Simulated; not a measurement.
# CaI2, r2SCAN with spin-orbit coupling: a self-consistent calculation at fixed positions

Program: an electronic-structure code (development build), plane waves with its own PAW datasets. The cell is strained, with displaced atoms. It was generated, and needn't be a real material.

## Input

Lengths are in Å, energies in eV and positions fractional. Keys for the starting density, mixing and convergence are left out.

```yaml
crystal:
  lattice:
    - [2.301266, 3.785809, -0.07365]
    - [-2.311218, 3.791554, -0.036707]
    - [-0.057394, -0.098985, 6.853799]
  atoms:
    - { symbol: Ca, position: [0.004931, 0.983592, 0.995413] }
    - { symbol: I, position: [0.278383, 0.326553, 0.259301] }
    - { symbol: I, position: [0.693547, 0.611787, 0.75076] }
kpoints:
  mp_grid: { grid: [5, 5, 3], shift: [0.0, 0.5, 0.5] }
magnetization:
  noncollinear: true
  spin_orbit: true
scf:
  occupations: { method: gaussian, width: 0.0246 }
hamiltonian:
  pseudopotentials: { kind: paw_fr }
  xc: r2scan
basis:
  ecutwfc: 500
```

## Result

- Free energy: -16858.5048 eV per cell, -5619.5016 eV per atom (its zero depends on the PAW datasets)
- Energy extrapolated to zero smearing: -16858.5048 eV per cell
- Valence electrons: 44
- k-points at the start of the run: 38
- Spin: spinor wavefunctions, with every site's spin moment under 0.01 μB

Electrons near each atom are the smooth valence density's integral over a sphere (radii in Å: Ca 1.40, I 1.40). The spheres may overlap, only waves up to 11 Å⁻¹ are summed, and the values aren't ionic charges.

| Atom | Electrons |
|---|---|
| Ca 1 | 8.39 |
| I 2 | 15.17 |
| I 3 | 15.18 |

Long-wave Fourier components of the smooth valence density, as its integral over the cell times exp(-iG·r), in electrons:

| h k l | d, Å | Re | Im |
|---|---|---|---|
| 0 0 1 | 6.851 | 7.67 | 0.25 |
| 0 1 0 | 3.944 | -8.50 | -2.29 |
| 1 0 0 | 3.934 | 0.25 | -0.78 |
| 1 1 0 | 3.788 | -7.14 | -3.50 |
| 1 0 -1 | 3.455 | 28.1 | 2.26 |
| 0 0 2 | 3.425 | -16.3 | 1.78 |
| 0 1 -1 | 3.420 | 23.6 | 4.46 |
| 0 1 1 | 3.417 | -10.9 | -1.99 |
| 1 0 1 | 3.370 | -15.2 | -1.23 |
| 1 1 -1 | 3.356 | -10.7 | -5.20 |
| 1 1 1 | 3.275 | 23.2 | 5.02 |
| 1 0 -2 | 2.622 | 8.85 | 0.13 |
| 0 1 -2 | 2.588 | 14.9 | 2.84 |
| 0 1 2 | 2.585 | 16.3 | 2.29 |

This state isn't known to be the ground state.
